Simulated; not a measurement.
# IrO6Hf2Sr, r2SCAN: a self-consistent calculation at fixed positions

Program: an electronic-structure code (development build), plane waves with its own PAW datasets. The cell is a known structure type with other elements put in, at an estimated volume. It was generated, and needn't be a real material.

## Input

Lengths are in Å, energies in eV and positions fractional. Keys for the starting density, mixing and convergence are left out.

```yaml
crystal:
  lattice:
    - [5.51097873, 0.0, 0.0]
    - [2.71540791, 4.79556663, 0.0]
    - [2.71540791, 1.58294562, 4.5267776]
  atoms:
    - { symbol: Ir, position: [0.5, 0.5, 0.5] }
    - { symbol: O, position: [0.7222, 0.7222, 0.2747] }
    - { symbol: O, position: [0.2747, 0.7222, 0.7222] }
    - { symbol: O, position: [0.7222, 0.2747, 0.7222] }
    - { symbol: O, position: [0.2778, 0.2778, 0.7253] }
    - { symbol: O, position: [0.2778, 0.7253, 0.2778] }
    - { symbol: O, position: [0.7253, 0.2778, 0.2778] }
    - { symbol: Hf, position: [0.2505, 0.2505, 0.2505] }
    - { symbol: Hf, position: [0.7495, 0.7495, 0.7495] }
    - { symbol: Sr, position: [0.0, 0.0, 0.0] }
kpoints:
  mp_grid: { grid: [4, 4, 4], shift: [0.0, 0.0, 0.0] }
magnetization:
  spin_polarized: false
scf:
  occupations: { method: fermi_dirac, width: 0.0133 }
  lower_state_search: "off"
hamiltonian:
  pseudopotentials: { kind: paw }
  xc: r2scan
basis:
  ecutwfc: 500
```

## Result

- Free energy: -50373.2324 eV per cell, -5037.3232 eV per atom (its zero depends on the PAW datasets)
- Energy extrapolated to zero smearing: -50373.2308 eV per cell
- Valence electrons: 115
- k-points at the start of the run: 13
- Spin: not polarised

Electrons near each atom are the smooth valence density's integral over a sphere (radii in Å: Ir 1.40, O 0.95, Hf 1.40, Sr 1.40). The spheres may overlap, only waves up to 11 Å⁻¹ are summed, and the values aren't ionic charges.

| Atom | Electrons |
|---|---|
| Ir 1 | 19.81 |
| O 2 | 5.92 |
| O 3 | 5.92 |
| O 4 | 5.92 |
| O 5 | 5.92 |
| O 6 | 5.92 |
| O 7 | 5.92 |
| Hf 8 | 23.46 |
| Hf 9 | 23.46 |
| Sr 10 | 8.88 |

Long-wave Fourier components of the smooth valence density, as its integral over the cell times exp(-iG·r), in electrons:

| h k l | d, Å | Re | Im |
|---|---|---|---|
| 1 0 0 | 4.527 | -11.5 | 0.00 |
| 0 0 1 | 4.527 | -11.5 | 0.00 |
| 0 1 0 | 4.527 | -11.5 | 0.00 |
| 1 1 1 | 4.483 | -11.8 | 0.00 |
| 0 1 1 | 3.911 | -10.6 | 0.00 |
| 1 0 1 | 3.911 | -10.6 | 0.00 |
| 1 1 0 | 3.911 | -10.6 | 0.00 |
| 1 0 -1 | 2.776 | 38.5 | 0.00 |
| 1 -1 0 | 2.776 | 38.5 | 0.00 |
| 0 1 -1 | 2.776 | 38.5 | 0.00 |
| 2 1 1 | 2.755 | 38.4 | 0.00 |
| 1 1 2 | 2.755 | 38.4 | 0.00 |
| 1 2 1 | 2.755 | 38.4 | 0.00 |
| 1 -1 -1 | 2.366 | -3.00 | 0.00 |

This state isn't known to be the ground state.
